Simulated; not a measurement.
# Fe2Cl2Br2, PBE0: a self-consistent calculation at fixed positions

Program: an electronic-structure code (development build), plane waves with its own PAW datasets. The cell is a known structure type with other elements put in, at an estimated volume. It was generated, and needn't be a real material.

## Input

Lengths are in Å, energies in eV and positions fractional. Keys for the starting density, mixing and convergence are left out.

```yaml
crystal:
  lattice:
    - [4.39210794, 0.0, 0.0]
    - [0.0, 9.19902581, 0.0]
    - [0.0, 0.0, 3.8367041]
  atoms:
    - { symbol: Fe, position: [0.25, 0.11568, 0.75], spin: 4.0 }
    - { symbol: Fe, position: [0.75, 0.88432, 0.25], spin: -4.0 }
    - { symbol: Cl, position: [0.25, 0.33003, 0.25] }
    - { symbol: Cl, position: [0.75, 0.66997, 0.75] }
    - { symbol: Br, position: [0.25, 0.95168, 0.25] }
    - { symbol: Br, position: [0.75, 0.04832, 0.75] }
kpoints:
  mp_grid: { grid: [4, 2, 5], shift: [0, 0, 0] }
magnetization:
  spin_polarized: true
scf:
  occupations: { method: gaussian, width: 0.0241 }
hamiltonian:
  pseudopotentials: { kind: paw }
  xc: pbe0
basis:
  ecutwfc: 420
```

## Result

- Free energy: -16690.7235 eV per cell, -2781.7873 eV per atom (its zero depends on the PAW datasets)
- Energy extrapolated to zero smearing: -16690.7235 eV per cell
- Valence electrons: 60
- k-points at the start of the run: 18
- Spin: collinear
- Total spin moment of the cell: about 0.0 μB

Electrons near each atom are the smooth valence density's integral over a sphere (radii in Å: Fe 1.40, Cl 1.28, Br 1.40). The spheres may overlap, only waves up to 11 Å⁻¹ are summed, and the values aren't ionic charges. The spin moments are the program's own, from other spheres that don't overlap.

| Atom | Electrons | Spin moment, μB |
|---|---|---|
| Fe 1 | 15.47 | 3.44 |
| Fe 2 | 15.47 | -3.44 |
| Cl 3 | 6.13 | 0.11 |
| Cl 4 | 6.13 | -0.11 |
| Br 5 | 6.57 | 0.02 |
| Br 6 | 6.57 | -0.02 |

Long-wave Fourier components of the smooth valence density, as its integral over the cell times exp(-iG·r), in electrons:

| h k l | d, Å | Re | Im |
|---|---|---|---|
| 0 1 0 | 9.199 | 28.3 | 0.00 |
| 0 2 0 | 4.599 | 5.30 | 0.00 |
| 1 1 0 | 3.963 | -22.8 | 0.00 |
| 1 -1 0 | 3.963 | 22.8 | 0.00 |
| 0 1 1 | 3.541 | 10.7 | 0.00 |
| 0 1 -1 | 3.541 | -10.7 | 0.00 |
| 1 2 0 | 3.176 | -13.4 | 0.00 |
| 1 -2 0 | 3.176 | 13.4 | 0.00 |
| 0 3 0 | 3.066 | -2.10 | 0.00 |
| 0 2 1 | 2.946 | 31.1 | 0.00 |
| 0 2 -1 | 2.946 | -31.1 | 0.00 |
| 1 0 1 | 2.889 | 10.1 | 0.00 |
| 1 0 -1 | 2.889 | -10.1 | 0.00 |
| 1 1 1 | 2.757 | 14.3 | 0.00 |

This state isn't known to be the ground state.
